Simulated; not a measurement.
# HfC, a composed functional: a self-consistent calculation at fixed positions

Program: an electronic-structure code (development build), plane waves with its own PAW datasets. The cell is a slab in vacuum. It was generated, and needn't be a real material.

## Input

Lengths are in Å, energies in eV and positions fractional. Keys for the starting density, mixing and convergence are left out.

```yaml
crystal:
  lattice:
    - [3.269155, 0.0, 0.0]
    - [-1.647309, -2.768064, 0.0]
    - [0.0, 0.0, 12.158981]
  atoms:
    - { symbol: Hf, position: [0.078157, 0.914672, 0.037938] }
    - { symbol: C, position: [0.74513, 0.327857, 0.163541] }
kpoints:
  mp_grid: { grid: [6, 6, 1], shift: [0.0, 0.5, 0.0] }
magnetization:
  spin_polarized: false
scf:
  occupations: { method: fermi_dirac }
  lower_state_search: "off"
hamiltonian:
  pseudopotentials: { kind: paw }
  xc:
    exchange: { pbe: { weight: 1.0, kappa: 1.143, mu: 0.1959 } }
    correlation: pbe
basis:
  ecutwfc: 420
```

## Result

- Free energy: -15940.4666 eV per cell, -7970.2333 eV per atom (its zero depends on the PAW datasets)
- Energy extrapolated to zero smearing: -15940.4208 eV per cell
- Valence electrons: 30
- k-points at the start of the run: 18
- Spin: not polarised

Electrons near each atom are the smooth valence density's integral over a sphere (radii in Å: Hf 1.40, C 1.06). The spheres may overlap, only waves up to 11 Å⁻¹ are summed, and the values aren't ionic charges.

| Atom | Electrons |
|---|---|
| Hf 1 | 23.95 |
| C 2 | 3.29 |

Long-wave Fourier components of the smooth valence density, as its integral over the cell times exp(-iG·r), in electrons:

| h k l | d, Å | Re | Im |
|---|---|---|---|
| 0 0 1 | 12.159 | 26.4 | -9.34 |
| 0 0 2 | 6.080 | 18.8 | -13.8 |
| 0 0 3 | 4.053 | 12.4 | -13.7 |
| 0 0 4 | 3.040 | 8.82 | -12.6 |
| 1 -1 0 | 2.821 | 6.77 | -15.2 |
| 1 0 0 | 2.809 | 14.5 | -5.72 |
| 0 1 0 | 2.768 | 13.1 | 6.55 |
| 1 -1 1 | 2.748 | 3.08 | -14.6 |
| 1 -1 -1 | 2.748 | 11.4 | -13.6 |
| 1 0 1 | 2.737 | 13.7 | -9.72 |
| 1 0 -1 | 2.737 | 14.0 | -3.00 |
| 0 1 1 | 2.699 | 13.4 | 4.53 |
| 0 1 -1 | 2.699 | 12.4 | 9.50 |
| 1 -1 2 | 2.559 | 0.84 | -13.6 |

This state isn't known to be the ground state.
